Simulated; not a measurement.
# LuH2, PBE: a self-consistent calculation at fixed positions

Program: an electronic-structure code (development build), plane waves with its own PAW datasets. The cell is strained, with displaced atoms. It was generated, and needn't be a real material.

## Input

Lengths are in Å, energies in eV and positions fractional. Keys for the starting density, mixing and convergence are left out.

```yaml
crystal:
  lattice:
    - [-0.085592, 2.402128, 2.571957]
    - [2.409715, -0.03332, 2.519685]
    - [2.414223, 2.354365, -0.037828]
  atoms:
    - { symbol: Lu, position: [0.001532, 0.003965, 0.003044] }
    - { symbol: H, position: [0.256221, 0.290878, 0.22383] }
    - { symbol: H, position: [0.796035, 0.728148, 0.713725] }
kpoints:
  mp_grid: { grid: [6, 6, 6], shift: [0.5, 0.5, 0.0] }
magnetization:
  spin_polarized: false
scf:
  occupations: { method: fermi_dirac, width: 0.0119 }
  lower_state_search: "off"
hamiltonian:
  pseudopotentials: { kind: paw }
  xc: pbe
basis:
  ecutwfc: 420
```

## Result

- Free energy: -14765.9691 eV per cell, -4921.9897 eV per atom (its zero depends on the PAW datasets)
- Energy extrapolated to zero smearing: -14765.9689 eV per cell
- Valence electrons: 27
- k-points at the start of the run: 108
- Spin: not polarised

Electrons near each atom are the smooth valence density's integral over a sphere (radii in Å: Lu 1.40, H 0.66). The spheres may overlap, only waves up to 11 Å⁻¹ are summed, and the values aren't ionic charges.

| Atom | Electrons |
|---|---|
| Lu 1 | 23.03 |
| H 2 | 0.72 |
| H 3 | 0.73 |

Long-wave Fourier components of the smooth valence density, as its integral over the cell times exp(-iG·r), in electrons:

| h k l | d, Å | Re | Im |
|---|---|---|---|
| 1 0 0 | 2.922 | 17.1 | -0.19 |
| 0 0 1 | 2.844 | 16.6 | -0.33 |
| 0 1 0 | 2.844 | 16.3 | -0.40 |
| 1 1 1 | 2.790 | 16.5 | -0.89 |
| 1 1 0 | 2.563 | 14.3 | -0.24 |
| 0 1 1 | 2.453 | 13.8 | -0.84 |
| 1 0 1 | 2.394 | 13.6 | -0.47 |
| 1 0 -1 | 1.805 | 12.0 | -0.19 |
| 2 1 1 | 1.754 | 11.6 | -0.84 |
| 0 1 -1 | 1.745 | 11.5 | -0.27 |
| 1 -1 0 | 1.742 | 11.5 | 0.09 |
| 1 2 1 | 1.741 | 11.4 | -0.91 |
| 1 1 2 | 1.685 | 10.9 | -0.62 |
| 2 1 0 | 1.552 | 9.02 | -0.40 |

This state isn't known to be the ground state.
